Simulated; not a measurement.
# Ca2H2Br2Ag2O2S2La2, r2SCAN: a self-consistent calculation at fixed positions

Program: an electronic-structure code (development build), plane waves with its own PAW datasets. The cell is a stack of two films. It was generated, and needn't be a real material.

## Input

Lengths are in Å, energies in eV and positions fractional. Keys for the starting density, mixing and convergence are left out.

```yaml
crystal:
  lattice:
    - [3.769952, -0.038384, -0.030113]
    - [0.090799, -9.133153, 0.017044]
    - [-0.057585, -0.013778, 7.304065]
  atoms:
    - { symbol: Ca, position: [0.077114, 0.231297, 0.180333] }
    - { symbol: Ca, position: [0.543244, 0.895516, 0.264527] }
    - { symbol: H, position: [0.018615, 0.040876, 0.319244] }
    - { symbol: H, position: [0.536652, 0.120239, 0.107683] }
    - { symbol: Br, position: [0.967102, 0.653396, 0.382094] }
    - { symbol: Br, position: [0.46914, 0.46075, 0.005181] }
    - { symbol: Ag, position: [0.291061, 0.615784, 0.871629] }
    - { symbol: Ag, position: [0.773866, 0.69597, 0.60008] }
    - { symbol: O, position: [0.312424, 0.211579, 0.614278] }
    - { symbol: O, position: [0.761923, 0.127601, 0.851327] }
    - { symbol: S, position: [0.813598, 0.783386, 0.968147] }
    - { symbol: S, position: [0.340701, 0.558203, 0.487054] }
    - { symbol: La, position: [0.817479, 0.30963, 0.686069] }
    - { symbol: La, position: [0.222789, 0.016431, 0.784913] }
kpoints:
  mp_grid: { grid: [5, 2, 3], shift: [0.0, 0.5, 0.0] }
magnetization:
  spin_polarized: false
scf:
  occupations: { method: fermi_dirac }
  lower_state_search: "off"
hamiltonian:
  pseudopotentials: { kind: paw }
  xc: r2scan
total_charge: 2
basis:
  ecutwfc: 500
```

## Result

- Free energy: -39962.6102 eV per cell, -2854.4722 eV per atom (its zero depends on the PAW datasets)
- Energy extrapolated to zero smearing: -39962.6029 eV per cell
- Valence electrons: 118
- k-points at the start of the run: 15
- Spin: not polarised

Electrons near each atom are the smooth valence density's integral over a sphere (radii in Å: Ca 1.40, H 0.66, Br 1.40, Ag 1.40, O 0.95, S 1.32, La 1.40). The spheres may overlap, only waves up to 11 Å⁻¹ are summed, and the values aren't ionic charges.

| Atom | Electrons |
|---|---|
| Ca 1 | 8.41 |
| Ca 2 | 8.41 |
| H 3 | 0.67 |
| H 4 | 0.67 |
| Br 5 | 8.59 |
| Br 6 | 7.71 |
| Ag 7 | 18.98 |
| Ag 8 | 19.17 |
| O 9 | 5.82 |
| O 10 | 5.86 |
| S 11 | 5.38 |
| S 12 | 6.21 |
| La 13 | 8.61 |
| La 14 | 8.46 |

Long-wave Fourier components of the smooth valence density, as its integral over the cell times exp(-iG·r), in electrons:

| h k l | d, Å | Re | Im |
|---|---|---|---|
| 0 1 0 | 9.132 | -11.6 | 15.6 |
| 0 0 1 | 7.303 | 0.58 | 26.7 |
| 0 1 1 | 5.715 | -1.23 | -15.5 |
| 0 1 -1 | 5.692 | 5.94 | 2.59 |
| 0 2 0 | 4.566 | -16.2 | -29.3 |
| 0 2 1 | 3.878 | 32.1 | -2.42 |
| 0 2 -1 | 3.865 | -8.04 | 5.03 |
| 1 0 0 | 3.769 | -1.04 | -0.65 |
| 0 0 2 | 3.652 | -5.71 | 0.23 |
| 1 1 0 | 3.509 | -6.35 | 0.59 |
| 1 -1 0 | 3.459 | 9.27 | 10.9 |
| 0 1 2 | 3.395 | -28.2 | 9.54 |
| 0 1 -2 | 3.386 | -5.13 | 13.1 |
| 1 0 -1 | 3.371 | -4.24 | -12.5 |

This state isn't known to be the ground state.
